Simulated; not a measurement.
# B3BiO6, a composed functional: a self-consistent calculation at fixed positions

Program: an electronic-structure code (development build), plane waves with its own PAW datasets. The cell is a slab in vacuum. It was generated, and needn't be a real material.

## Input

Lengths are in Å, energies in eV and positions fractional. Keys for the starting density, mixing and convergence are left out.

```yaml
crystal:
  lattice:
    - [4.470007, 0.0, 0.0]
    - [-1.559687, -8.048745, 0.0]
    - [0.0, 0.0, 14.11452]
  atoms:
    - { symbol: B, position: [0.34608, 0.597118, 0.069977] }
    - { symbol: B, position: [0.794661, 0.431932, 0.096164] }
    - { symbol: B, position: [0.73281, 0.85163, 0.114785] }
    - { symbol: Bi, position: [0.219848, 0.156564, 0.120824] }
    - { symbol: O, position: [0.027221, 0.569789, 0.088654] }
    - { symbol: O, position: [0.490189, 0.722434, 0.129387] }
    - { symbol: O, position: [0.83928, 0.272954, 0.111452] }
    - { symbol: O, position: [0.851364, 0.928899, 0.02763] }
    - { symbol: O, position: [0.846739, 0.954347, 0.197546] }
    - { symbol: O, position: [0.496153, 0.450067, 0.096129] }
kpoints:
  mp_grid: { grid: [4, 3, 1], shift: [0.0, 0.5, 0.0] }
magnetization:
  spin_polarized: false
scf:
  occupations: { method: fermi_dirac }
  lower_state_search: "off"
hamiltonian:
  pseudopotentials: { kind: paw }
  xc: { exchange: { rpw86: 0.84, pbe: 0.16 }, correlation: lyp }
basis:
  ecutwfc: 420
```

## Result

- Free energy: -16367.7838 eV per cell, -1636.7784 eV per atom (its zero depends on the PAW datasets)
- Energy extrapolated to zero smearing: -16367.7822 eV per cell
- Valence electrons: 60
- k-points at the start of the run: 7
- Spin: not polarised

Electrons near each atom are the smooth valence density's integral over a sphere (radii in Å: B 1.15, Bi 1.40, O 0.95). The spheres may overlap, only waves up to 11 Å⁻¹ are summed, and the values aren't ionic charges.

| Atom | Electrons |
|---|---|
| B 1 | 4.41 |
| B 2 | 5.26 |
| B 3 | 4.68 |
| Bi 4 | 12.55 |
| O 5 | 5.97 |
| O 6 | 5.99 |
| O 7 | 5.88 |
| O 8 | 5.65 |
| O 9 | 5.67 |
| O 10 | 5.95 |

Long-wave Fourier components of the smooth valence density, as the integral over the cell of the density times exp(-iG·r), in electrons:

| h k l | d, Å | Re | Im |
|---|---|---|---|
| 0 0 1 | 14.114 | 43.7 | -35.9 |
| 0 1 0 | 8.049 | 3.11 | -3.55 |
| 0 0 2 | 7.057 | 9.37 | -46.7 |
| 0 1 1 | 6.992 | -3.64 | -5.54 |
| 0 1 -1 | 6.992 | 2.76 | 0.20 |
| 0 1 2 | 5.306 | -10.5 | 1.96 |
| 0 1 -2 | 5.306 | 0.78 | -1.43 |
| 0 0 3 | 4.705 | -16.6 | -32.0 |
| 1 0 0 | 4.388 | 5.14 | 3.85 |
| 1 -1 0 | 4.204 | 14.0 | 7.81 |
| 1 0 1 | 4.191 | 5.14 | -0.09 |
| 1 0 -1 | 4.191 | 2.01 | 4.39 |
| 0 1 3 | 4.062 | -6.74 | 13.7 |
| 0 1 -3 | 4.062 | 3.99 | -4.28 |

This state isn't known to be the ground state.
